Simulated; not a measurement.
# C2NdRb, a composed functional: a self-consistent calculation at fixed positions

Program: an electronic-structure code (development build), plane waves with its own PAW datasets. The cell is a known structure type with other elements put in, at an estimated volume. It was generated, and needn't be a real material.

## Input

Lengths are in Å, energies in eV and positions fractional. Keys for the starting density, mixing and convergence are left out.

```yaml
crystal:
  lattice:
    - [3.976608, 0.0, 0.0]
    - [-1.988304, 3.443848, 0.0]
    - [-1.988304, 1.147949, 7.312358]
  atoms:
    - { symbol: C, position: [0.26468, 0.73532, 0.79404] }
    - { symbol: C, position: [0.73532, 0.26468, 0.20596] }
    - { symbol: Nd, position: [0.0, 0.0, 0.0] }
    - { symbol: Rb, position: [0.5, 0.5, 0.5] }
kpoints:
  mp_grid: { grid: [5, 5, 3], shift: [0.0, 0.0, 0.0] }
magnetization:
  spin_polarized: false
scf:
  occupations: { method: fermi_dirac }
  lower_state_search: "off"
hamiltonian:
  pseudopotentials: { kind: paw }
  xc:
    exchange: { pbe: { weight: 1.0, kappa: 0.665, mu: 0.1422 } }
    correlation: pbe
basis:
  ecutwfc: 420
```

## Result

- Free energy: -10949.8848 eV per cell, -2737.4712 eV per atom (its zero depends on the PAW datasets)
- Energy extrapolated to zero smearing: -10949.6167 eV per cell
- Valence electrons: 31
- k-points at the start of the run: 24
- Spin: not polarised

Electrons near each atom are the smooth valence density's integral over a sphere (radii in Å: C 1.06, Nd 1.40, Rb 1.40). The spheres may overlap, only waves up to 11 Å⁻¹ are summed, and the values aren't ionic charges.

| Atom | Electrons |
|---|---|
| C 1 | 3.22 |
| C 2 | 3.22 |
| Nd 3 | 11.41 |
| Rb 4 | 7.48 |

Long-wave Fourier components of the smooth valence density, as its integral over the cell times exp(-iG·r), in electrons:

| h k l | d, Å | Re | Im |
|---|---|---|---|
| 0 0 1 | 7.312 | 6.41 | 0.00 |
| 0 0 2 | 3.656 | 8.42 | 0.00 |
| 0 1 0 | 3.402 | 2.08 | 0.00 |
| 1 0 0 | 3.402 | 2.08 | 0.00 |
| 1 -1 -1 | 3.402 | 2.08 | 0.00 |
| 0 1 1 | 3.286 | 6.87 | 0.00 |
| 1 -1 0 | 3.286 | 6.87 | 0.00 |
| 1 0 -1 | 3.286 | 6.87 | 0.00 |
| 0 1 -1 | 2.917 | 14.4 | 0.00 |
| 1 0 1 | 2.917 | 14.4 | 0.00 |
| 1 -1 -2 | 2.917 | 14.4 | 0.00 |
| 0 1 2 | 2.709 | 0.29 | 0.00 |
| 1 0 -2 | 2.709 | 0.29 | 0.00 |
| 1 -1 1 | 2.709 | 0.29 | 0.00 |

This state isn't known to be the ground state.
